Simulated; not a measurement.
# Mn8Tb4, r2SCAN: a self-consistent calculation at fixed positions

Program: an electronic-structure code (development build), plane waves with its own PAW datasets. The cell matches entry 1539369 of the Crystallography Open Database, at 0.998 times its volume per atom.

## Input

Lengths are in Å, energies in eV and positions fractional. Keys for the starting density, mixing and convergence are left out.

```yaml
crystal:
  lattice:
    - [0.0, 3.82193719, 3.82193719]
    - [3.82193719, 0.0, 3.82193719]
    - [7.64387439, 7.64387439, 0.0]
  atoms:
    - { symbol: Mn, position: [0.625, 0.625, 0.3125], spin: 4.5 }
    - { symbol: Mn, position: [0.625, 0.625, 0.8125], spin: -4.5 }
    - { symbol: Mn, position: [0.125, 0.625, 0.3125], spin: 4.5 }
    - { symbol: Mn, position: [0.125, 0.625, 0.8125], spin: -4.5 }
    - { symbol: Mn, position: [0.625, 0.625, 0.0625], spin: 4.5 }
    - { symbol: Mn, position: [0.625, 0.625, 0.5625], spin: -4.5 }
    - { symbol: Mn, position: [0.625, 0.125, 0.3125], spin: 4.5 }
    - { symbol: Mn, position: [0.625, 0.125, 0.8125], spin: -4.5 }
    - { symbol: Tb, position: [0.0, 0.0, 0.0], spin: 6.0 }
    - { symbol: Tb, position: [0.0, 0.0, 0.5], spin: -6.0 }
    - { symbol: Tb, position: [0.25, 0.25, 0.125], spin: 6.0 }
    - { symbol: Tb, position: [0.25, 0.25, 0.625], spin: -6.0 }
kpoints:
  mp_grid: { grid: [4, 4, 2], shift: [0.0, 0.0, 0.0] }
magnetization:
  spin_polarized: true
scf:
  occupations: { method: fermi_dirac }
hamiltonian:
  pseudopotentials: { kind: paw }
  xc: r2scan
basis:
  ecutwfc: 500
```

## Result

- Free energy: -71060.2303 eV per cell, -5921.6859 eV per atom (its zero depends on the PAW datasets)
- Energy extrapolated to zero smearing: -71060.0365 eV per cell
- Valence electrons: 196
- k-points at the start of the run: 20 (the crystal's symmetry wasn't imposed)
- Spin: collinear
- Total spin moment of the cell: about 0.0 μB

Electrons near each atom are the smooth valence density's integral over a sphere (radii in Å: Mn 1.40, Tb 1.40). The spheres may overlap, only waves up to 11 Å⁻¹ are summed, and the values aren't ionic charges. The spin moments are the program's own, from other spheres that don't overlap.

| Atom | Electrons | Spin moment, μB |
|---|---|---|
| Mn 1 | 14.33 | -3.64 |
| Mn 2 | 14.33 | -3.64 |
| Mn 3 | 14.33 | 3.63 |
| Mn 4 | 14.33 | 3.64 |
| Mn 5 | 14.33 | -3.64 |
| Mn 6 | 14.33 | -3.64 |
| Mn 7 | 14.33 | 3.64 |
| Mn 8 | 14.33 | 3.64 |
| Tb 9 | 16.82 | 6.17 |
| Tb 10 | 16.82 | 6.17 |
| Tb 11 | 16.82 | -6.16 |
| Tb 12 | 16.82 | -6.17 |

Long-wave Fourier components of the smooth valence density, as the integral over the cell of the density times exp(-iG·r), in electrons:

| h k l | d, Å | Re | Im |
|---|---|---|---|
| 0 0 2 | 4.413 | -6.06 | 6.06 |
| 1 1 2 | 4.413 | -6.06 | -6.06 |
| 0 1 0 | 4.413 | -6.06 | 6.06 |
| 1 0 0 | 4.413 | -6.06 | 6.06 |
| 1 1 4 | 2.703 | 42.1 | 0.00 |
| 0 1 -2 | 2.703 | 41.9 | 0.01 |
| 1 0 -2 | 2.703 | 41.9 | 0.01 |
| 1 2 2 | 2.703 | 41.9 | 0.01 |
| 1 -1 0 | 2.703 | 42.1 | 0.00 |
| 2 1 2 | 2.703 | 41.9 | 0.01 |
| 2 0 1 | 2.331 | -0.02 | -0.02 |
| 0 1 4 | 2.305 | 42.1 | 42.0 |
| 1 0 4 | 2.305 | 42.1 | 42.0 |
| 2 1 4 | 2.305 | 42.1 | -42.0 |

This state isn't known to be the ground state. An open f shell has many self-consistent states, and a run often ends in a higher one.
